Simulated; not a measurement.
# Ce2S2Na2, r2SCAN: a self-consistent calculation at fixed positions

Program: an electronic-structure code (development build), plane waves with its own PAW datasets. The cell is a known structure type with other elements put in, at an estimated volume. It was generated, and needn't be a real material.

## Input

Lengths are in Å, energies in eV and positions fractional. Keys for the starting density, mixing and convergence are left out.

```yaml
crystal:
  lattice:
    - [4.59378, 0.0, 0.0]
    - [0.0, 4.59378, 0.0]
    - [0.0, 0.0, 7.44487]
  atoms:
    - { symbol: Ce, position: [0.25, 0.25, 0.65] }
    - { symbol: Ce, position: [0.75, 0.75, 0.35] }
    - { symbol: S, position: [0.25, 0.25, 0.21] }
    - { symbol: S, position: [0.75, 0.75, 0.79] }
    - { symbol: Na, position: [0.75, 0.25, 0.0] }
    - { symbol: Na, position: [0.25, 0.75, 0.0] }
kpoints:
  mp_grid: { grid: [4, 4, 3], shift: [0.5, 0.5, 0.0] }
magnetization:
  spin_polarized: false
scf:
  occupations: { method: methfessel_paxton, width: 0.0107 }
hamiltonian:
  pseudopotentials: { kind: paw }
  xc: r2scan
basis:
  ecutwfc: 500
```

## Result

- Free energy: -17972.3406 eV per cell, -2995.3901 eV per atom (its zero depends on the PAW datasets)
- Energy extrapolated to zero smearing: -17972.3406 eV per cell
- Valence electrons: 54
- k-points at the start of the run: 24 (the crystal's symmetry wasn't imposed)
- Spin: not polarised

Electrons near each atom are the smooth valence density's integral over a sphere (radii in Å: Ce 1.40, S 1.32, Na 1.40). The spheres may overlap, only waves up to 11 Å⁻¹ are summed, and the values aren't ionic charges.

| Atom | Electrons |
|---|---|
| Ce 1 | 9.25 |
| Ce 2 | 9.25 |
| S 3 | 5.26 |
| S 4 | 5.26 |
| Na 5 | 8.41 |
| Na 6 | 8.41 |

Long-wave Fourier components of the smooth valence density, as its integral over the cell times exp(-iG·r), in electrons:

| h k l | d, Å | Re | Im |
|---|---|---|---|
| 0 0 1 | 7.445 | 7.47 | 0.00 |
| 0 1 1 | 3.909 | 3.14 | 0.00 |
| 0 1 -1 | 3.909 | -3.13 | 0.00 |
| 1 0 1 | 3.909 | 3.11 | 0.00 |
| 1 0 -1 | 3.909 | -3.11 | 0.00 |
| 0 0 2 | 3.722 | 4.56 | 0.00 |
| 1 1 0 | 3.248 | -2.45 | 0.00 |
| 1 -1 0 | 3.248 | 2.45 | 0.00 |
| 1 1 1 | 2.977 | 17.0 | 0.00 |
| 1 1 -1 | 2.977 | 17.0 | 0.00 |
| 1 -1 1 | 2.977 | -17.0 | 0.00 |
| 1 -1 -1 | 2.977 | -17.0 | 0.00 |
| 0 1 2 | 2.892 | -10.7 | 0.00 |
| 0 1 -2 | 2.892 | 10.7 | 0.00 |

This state isn't known to be the ground state.
